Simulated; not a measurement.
# Bi4Ca2, r2SCAN: a self-consistent calculation at fixed positions

Program: an electronic-structure code (development build), plane waves with its own PAW datasets. The cell is a crystal's, with a point defect. It was generated, and needn't be a real material.

## Input

Lengths are in Å, energies in eV and positions fractional. Keys for the starting density, mixing and convergence are left out.

```yaml
crystal:
  lattice:
    - [4.726563, -0.009835, -0.018989]
    - [2.381152, -8.564358, -0.066313]
    - [0.018649, -0.030709, -4.692046]
  atoms:
    - { symbol: Bi, position: [0.086592, 0.819443, 0.754378] }
    - { symbol: Ca, position: [0.898095, 0.200627, 0.233416] }
    - { symbol: Ca, position: [0.42851, 0.130023, 0.747597] }
    - { symbol: Bi, position: [0.565073, 0.874516, 0.251058] }
    - { symbol: Bi, position: [0.739099, 0.518394, 0.756955] }
    - { symbol: Bi, position: [0.272483, 0.476111, 0.261936] }
kpoints:
  mp_grid: { grid: [4, 2, 4], shift: [0.5, 0.5, 0.0] }
magnetization:
  spin_polarized: false
scf:
  occupations: { method: cold, width: 0.2706 }
  lower_state_search: "off"
hamiltonian:
  pseudopotentials: { kind: paw }
  xc: r2scan
basis:
  ecutwfc: 500
```

## Result

- Free energy: -53289.2504 eV per cell, -8881.5417 eV per atom (its zero depends on the PAW datasets)
- Energy extrapolated to zero smearing: -53289.2556 eV per cell
- Valence electrons: 80
- k-points at the start of the run: 16
- Spin: not polarised

Electrons near each atom are the smooth valence density's integral over a sphere (radii in Å: Bi 1.40, Ca 1.40). The spheres may overlap, only waves up to 11 Å⁻¹ are summed, and the values aren't ionic charges.

| Atom | Electrons |
|---|---|
| Bi 1 | 12.77 |
| Ca 2 | 8.41 |
| Ca 3 | 8.43 |
| Bi 4 | 12.87 |
| Bi 5 | 12.77 |
| Bi 6 | 12.83 |

Long-wave Fourier components of the smooth valence density, as its integral over the cell times exp(-iG·r), in electrons:

| h k l | d, Å | Re | Im |
|---|---|---|---|
| 0 1 0 | 8.559 | -2.75 | 6.46 |
| 0 0 1 | 4.692 | 0.54 | -0.07 |
| 1 1 0 | 4.561 | -2.65 | 0.46 |
| 1 0 0 | 4.551 | -3.80 | -0.05 |
| 0 2 0 | 4.279 | 7.49 | 8.45 |
| 0 1 1 | 4.137 | -5.76 | -0.57 |
| 0 1 -1 | 4.091 | 6.80 | 0.10 |
| 1 2 0 | 3.647 | -6.54 | 0.46 |
| 1 -1 0 | 3.633 | -4.05 | -0.88 |
| 1 1 1 | 3.289 | 4.57 | 3.36 |
| 1 0 1 | 3.273 | -2.27 | 7.24 |
| 1 0 -1 | 3.260 | 4.06 | -4.64 |
| 1 1 -1 | 3.252 | -2.86 | -5.82 |
| 0 2 1 | 3.183 | 7.90 | -1.20 |

This state isn't known to be the ground state.
